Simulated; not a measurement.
# Si8W2Nd2Ni4, PBE: a self-consistent calculation at fixed positions

Program: an electronic-structure code (development build), plane waves with its own PAW datasets. The cell is a stack of two films. It was generated, and needn't be a real material.

## Input

Lengths are in Å, energies in eV and positions fractional. Keys for the starting density, mixing and convergence are left out.

```yaml
crystal:
  lattice:
    - [3.572198, -0.009386, 0.019121]
    - [0.790114, 4.152837, 0.038753]
    - [0.090107, 0.142222, 17.118717]
  atoms:
    - { symbol: Si, position: [0.751714, 0.840662, 0.024846] }
    - { symbol: Si, position: [0.618633, 0.115013, 0.191043] }
    - { symbol: Si, position: [0.330266, 0.695773, 0.136219] }
    - { symbol: Si, position: [0.196396, 0.978544, 0.298661] }
    - { symbol: W, position: [0.049078, 0.258908, 0.083925] }
    - { symbol: W, position: [0.920782, 0.544275, 0.244369] }
    - { symbol: Si, position: [0.41817, 0.307056, 0.53218] }
    - { symbol: Si, position: [0.910208, 0.82803, 0.844163] }
    - { symbol: Si, position: [0.416537, 0.328502, 0.378149] }
    - { symbol: Si, position: [0.935018, 0.833417, 0.695863] }
    - { symbol: Nd, position: [0.904065, 0.809582, 0.457432] }
    - { symbol: Nd, position: [0.412491, 0.353857, 0.766723] }
    - { symbol: Ni, position: [0.901687, 0.328788, 0.613384] }
    - { symbol: Ni, position: [0.420945, 0.83168, 0.927533] }
    - { symbol: Ni, position: [0.41174, 0.832258, 0.613914] }
    - { symbol: Ni, position: [0.922302, 0.314795, 0.923122] }
kpoints:
  mp_grid: { grid: [5, 4, 1], shift: [0.5, 0.5, 0.0] }
magnetization:
  spin_polarized: false
scf:
  occupations: { method: fermi_dirac }
  lower_state_search: "off"
hamiltonian:
  pseudopotentials: { kind: paw }
  xc: pbe
basis:
  ecutwfc: 420
```

## Result

- Free energy: -63875.7275 eV per cell, -3992.2330 eV per atom (its zero depends on the PAW datasets)
- Energy extrapolated to zero smearing: -63875.1037 eV per cell
- Valence electrons: 160
- k-points at the start of the run: 10
- Spin: not polarised

Electrons near each atom are the smooth valence density's integral over a sphere (radii in Å: Si 1.40, W 1.40, Nd 1.40, Ni 1.38). The spheres may overlap, only waves up to 11 Å⁻¹ are summed, and the values aren't ionic charges.

| Atom | Electrons |
|---|---|
| Si 1 | 3.76 |
| Si 2 | 3.90 |
| Si 3 | 3.89 |
| Si 4 | 3.69 |
| W 5 | 12.57 |
| W 6 | 12.62 |
| Si 7 | 3.64 |
| Si 8 | 3.64 |
| Si 9 | 3.41 |
| Si 10 | 3.71 |
| Nd 11 | 11.69 |
| Nd 12 | 11.69 |
| Ni 13 | 17.89 |
| Ni 14 | 18.03 |
| Ni 15 | 17.90 |
| Ni 16 | 17.54 |

Long-wave Fourier components of the smooth valence density, as its integral over the cell times exp(-iG·r), in electrons:

| h k l | d, Å | Re | Im |
|---|---|---|---|
| 0 0 1 | 17.116 | 6.35 | 23.0 |
| 0 0 2 | 8.558 | 14.2 | -11.1 |
| 0 0 3 | 5.705 | 9.82 | 40.7 |
| 0 0 4 | 4.279 | -22.6 | 16.8 |
| 0 1 0 | 4.154 | -6.10 | -4.28 |
| 0 1 1 | 4.053 | 3.33 | -8.21 |
| 0 1 -1 | 4.022 | -5.72 | -14.7 |
| 0 1 2 | 3.762 | 6.30 | 6.88 |
| 0 1 -2 | 3.713 | 21.8 | 2.42 |
| 1 0 0 | 3.511 | 13.9 | 2.18 |
| 1 0 1 | 3.444 | 6.69 | -20.2 |
| 1 0 -1 | 3.434 | -2.36 | 11.2 |
| 0 0 5 | 3.423 | 1.77 | -3.35 |
| 0 1 3 | 3.385 | -5.76 | -3.49 |

This state isn't known to be the ground state.
